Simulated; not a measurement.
# Sb2Zn2Br2Se4, a composed functional: a self-consistent calculation at fixed positions

Program: an electronic-structure code (development build), plane waves with its own PAW datasets. The cell is a known structure type with other elements put in, at an estimated volume. It was generated, and needn't be a real material.

## Input

Lengths are in Å, energies in eV and positions fractional. Keys for the starting density, mixing and convergence are left out.

```yaml
crystal:
  lattice:
    - [0.0, 3.935871, 0.0]
    - [6.477017, -1.967936, 0.0]
    - [0.187382, 0.0, -9.67116]
  atoms:
    - { symbol: Sb, position: [0.28673, 0.57346, 0.31185] }
    - { symbol: Sb, position: [0.71327, 0.42654, 0.68815] }
    - { symbol: Zn, position: [0.0, 0.0, 0.0] }
    - { symbol: Zn, position: [0.0, 0.0, 0.5] }
    - { symbol: Br, position: [0.36487, 0.72974, 0.92411] }
    - { symbol: Br, position: [0.63513, 0.27026, 0.07589] }
    - { symbol: Se, position: [0.35424, 0.70848, 0.54971] }
    - { symbol: Se, position: [0.64576, 0.29152, 0.45029] }
    - { symbol: Se, position: [0.91539, 0.83078, 0.25877] }
    - { symbol: Se, position: [0.08461, 0.16922, 0.74123] }
kpoints:
  mp_grid: { grid: [5, 3, 2], shift: [0.0, 0.5, 0.5] }
magnetization:
  spin_polarized: false
scf:
  occupations: { method: methfessel_paxton, width: 0.0324 }
  lower_state_search: "off"
hamiltonian:
  pseudopotentials: { kind: paw }
  xc: { exchange: slater, correlation: pbe }
basis:
  ecutwfc: 420
```

## Result

- Free energy: -45674.4247 eV per cell, -4567.4425 eV per atom (its zero depends on the PAW datasets)
- Energy extrapolated to zero smearing: -45674.4247 eV per cell
- Valence electrons: 132
- k-points at the start of the run: 15
- Spin: not polarised

Electrons near each atom are the smooth valence density's integral over a sphere (radii in Å: Sb 1.40, Zn 1.40, Br 1.40, Se 1.40). The spheres may overlap, only waves up to 11 Å⁻¹ are summed, and the values aren't ionic charges.

| Atom | Electrons |
|---|---|
| Sb 1 | 13.07 |
| Sb 2 | 13.07 |
| Zn 3 | 10.91 |
| Zn 4 | 11.06 |
| Br 5 | 5.94 |
| Br 6 | 5.94 |
| Se 7 | 15.00 |
| Se 8 | 15.00 |
| Se 9 | 15.01 |
| Se 10 | 15.01 |

Long-wave Fourier components of the smooth valence density, as its integral over the cell times exp(-iG·r), in electrons:

| h k l | d, Å | Re | Im |
|---|---|---|---|
| 0 0 1 | 9.671 | -30.0 | 0.00 |
| 0 1 0 | 6.476 | 3.62 | 0.00 |
| 0 1 1 | 5.430 | 34.5 | 0.00 |
| 0 1 -1 | 5.333 | -8.06 | 0.00 |
| 0 0 2 | 4.836 | 4.48 | 0.00 |
| 0 1 2 | 3.911 | 12.8 | 0.00 |
| 0 1 -2 | 3.839 | 15.8 | 0.00 |
| 1 -1 0 | 3.766 | 14.9 | 0.00 |
| 1 0 0 | 3.766 | 14.9 | 0.00 |
| 1 0 1 | 3.516 | 12.5 | 0.00 |
| 1 -1 -1 | 3.516 | 12.5 | 0.00 |
| 1 -1 1 | 3.502 | 7.52 | 0.00 |
| 1 0 -1 | 3.502 | 7.52 | 0.00 |
| 0 2 0 | 3.238 | -9.27 | 0.00 |

This state isn't known to be the ground state.
